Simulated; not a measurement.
# F6Cs2ZnK, revPBE: a self-consistent calculation at fixed positions

Program: an electronic-structure code (development build), plane waves with its own PAW datasets. The cell is a known structure type with other elements put in, at an estimated volume. It was generated, and needn't be a real material.

## Input

Lengths are in Å, energies in eV and positions fractional. Keys for the starting density, mixing and convergence are left out.

```yaml
crystal:
  lattice:
    - [0.0, 6.064562, 0.0]
    - [6.064562, 0.0, 0.0]
    - [3.032281, 3.032281, -4.445464]
  atoms:
    - { symbol: F, position: [0.218, 0.218, 0.564] }
    - { symbol: F, position: [0.782, 0.782, 0.436] }
    - { symbol: F, position: [0.21, 0.21, 0.0] }
    - { symbol: F, position: [0.21, 0.79, 0.0] }
    - { symbol: F, position: [0.79, 0.79, 0.0] }
    - { symbol: F, position: [0.79, 0.21, 0.0] }
    - { symbol: Cs, position: [0.25, 0.75, 0.5] }
    - { symbol: Cs, position: [0.75, 0.25, 0.5] }
    - { symbol: Zn, position: [0.0, 0.0, 0.0] }
    - { symbol: K, position: [0.5, 0.5, 0.0] }
kpoints:
  mp_grid: { grid: [4, 4, 4], shift: [0.0, 0.0, 0.5] }
magnetization:
  spin_polarized: false
scf:
  occupations: { method: fermi_dirac }
  lower_state_search: "off"
hamiltonian:
  pseudopotentials: { kind: paw }
  xc: revpbe
basis:
  ecutwfc: 420
```

## Result

- Free energy: -21083.7904 eV per cell, -2108.3790 eV per atom (its zero depends on the PAW datasets)
- Energy extrapolated to zero smearing: -21083.6913 eV per cell
- Valence electrons: 81
- k-points at the start of the run: 11
- Spin: not polarised

Electrons near each atom are the smooth valence density's integral over a sphere (radii in Å: F 0.96, Cs 1.40, Zn 1.40, K 1.40). The spheres may overlap, only waves up to 11 Å⁻¹ are summed, and the values aren't ionic charges.

| Atom | Electrons |
|---|---|
| F 1 | 6.73 |
| F 2 | 6.73 |
| F 3 | 6.74 |
| F 4 | 6.74 |
| F 5 | 6.74 |
| F 6 | 6.74 |
| Cs 7 | 6.76 |
| Cs 8 | 6.76 |
| Zn 9 | 13.31 |
| K 10 | 7.95 |

Long-wave Fourier components of the smooth valence density, as its integral over the cell times exp(-iG·r), in electrons:

| h k l | d, Å | Re | Im |
|---|---|---|---|
| 0 1 0 | 5.010 | 12.2 | 0.00 |
| 0 1 1 | 5.010 | 12.2 | 0.00 |
| 1 0 0 | 5.010 | 12.2 | 0.00 |
| 1 0 1 | 5.010 | 12.2 | 0.00 |
| 0 0 1 | 4.446 | 19.4 | 0.00 |
| 1 1 1 | 4.288 | 20.2 | 0.00 |
| 1 -1 0 | 4.288 | 20.2 | 0.00 |
| 1 1 0 | 3.086 | 11.0 | 0.00 |
| 1 1 2 | 3.086 | 11.0 | 0.00 |
| 1 -1 1 | 3.086 | 11.0 | 0.00 |
| 1 -1 -1 | 3.086 | 11.0 | 0.00 |
| 0 2 1 | 3.032 | 11.3 | 0.00 |
| 2 0 1 | 3.032 | 11.3 | 0.00 |
| 0 1 2 | 2.663 | 2.48 | 0.00 |

This state isn't known to be the ground state.
